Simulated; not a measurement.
# Tm3Cd, a composed functional: a self-consistent calculation at fixed positions

Program: an electronic-structure code (development build), plane waves with its own PAW datasets. The cell is a known structure type with other elements put in, at an estimated volume. It was generated, and needn't be a real material.

## Input

Lengths are in Å, energies in eV and positions fractional. Keys for the starting density, mixing and convergence are left out.

```yaml
crystal:
  lattice:
    - [4.707417, 0.0, 0.0]
    - [0.0, 4.707417, 0.0]
    - [0.0, 0.0, 4.707417]
  atoms:
    - { symbol: Tm, position: [0.0, 0.5, 0.5] }
    - { symbol: Tm, position: [0.5, 0.0, 0.5] }
    - { symbol: Tm, position: [0.5, 0.5, 0.0] }
    - { symbol: Cd, position: [0.0, 0.0, 0.0] }
kpoints:
  mp_grid: { grid: [2, 2, 2], shift: [0, 0, 0] }
magnetization:
  spin_polarized: false
scf:
  occupations: { method: fermi_dirac }
hamiltonian:
  pseudopotentials: { kind: paw }
  xc:
    exchange: pbe
    correlation: pbe
    exx: { coeff: 0.391, omega: 0.156 }
basis:
  ecutwfc: 420
```

## Result

The hybrid ran on the mesh above. Its free energy and density were then corrected to a 4×4×4 mesh, by adding the change that a PBE run showed between the two meshes.

- Free energy: -46985.4692 eV per cell, -11746.3673 eV per atom (its zero depends on the PAW datasets)
- Valence electrons: 89
- k-points at the start of the run: 4
- Spin: not polarised

Electrons near each atom are the smooth valence density's integral over a sphere (radii in Å: Tm 1.40, Cd 1.40). The spheres may overlap, only waves up to 11 Å⁻¹ are summed, and the values aren't ionic charges.

| Atom | Electrons |
|---|---|
| Tm 1 | 20.66 |
| Tm 2 | 20.66 |
| Tm 3 | 20.66 |
| Cd 4 | 18.83 |

Long-wave Fourier components of the smooth valence density, as its integral over the cell times exp(-iG·r), in electrons:

| h k l | d, Å | Re | Im |
|---|---|---|---|
| 0 0 1 | 4.707 | -2.10 | 0.00 |
| 0 1 0 | 4.707 | -2.10 | 0.00 |
| 1 0 0 | 4.707 | -2.10 | 0.00 |
| 0 1 1 | 3.329 | -2.00 | 0.00 |
| 0 1 -1 | 3.329 | -2.00 | 0.00 |
| 1 0 1 | 3.329 | -2.00 | 0.00 |
| 1 0 -1 | 3.329 | -2.00 | 0.00 |
| 1 1 0 | 3.329 | -2.00 | 0.00 |
| 1 -1 0 | 3.329 | -2.00 | 0.00 |
| 1 1 1 | 2.718 | 56.3 | 0.00 |
| 1 1 -1 | 2.718 | 56.3 | 0.00 |
| 1 -1 1 | 2.718 | 56.3 | 0.00 |
| 1 -1 -1 | 2.718 | 56.3 | 0.00 |
| 0 0 2 | 2.354 | 50.6 | 0.00 |

A later search on this cell and these settings reached a state 458 meV per atom lower, so the state above isn't the ground state.
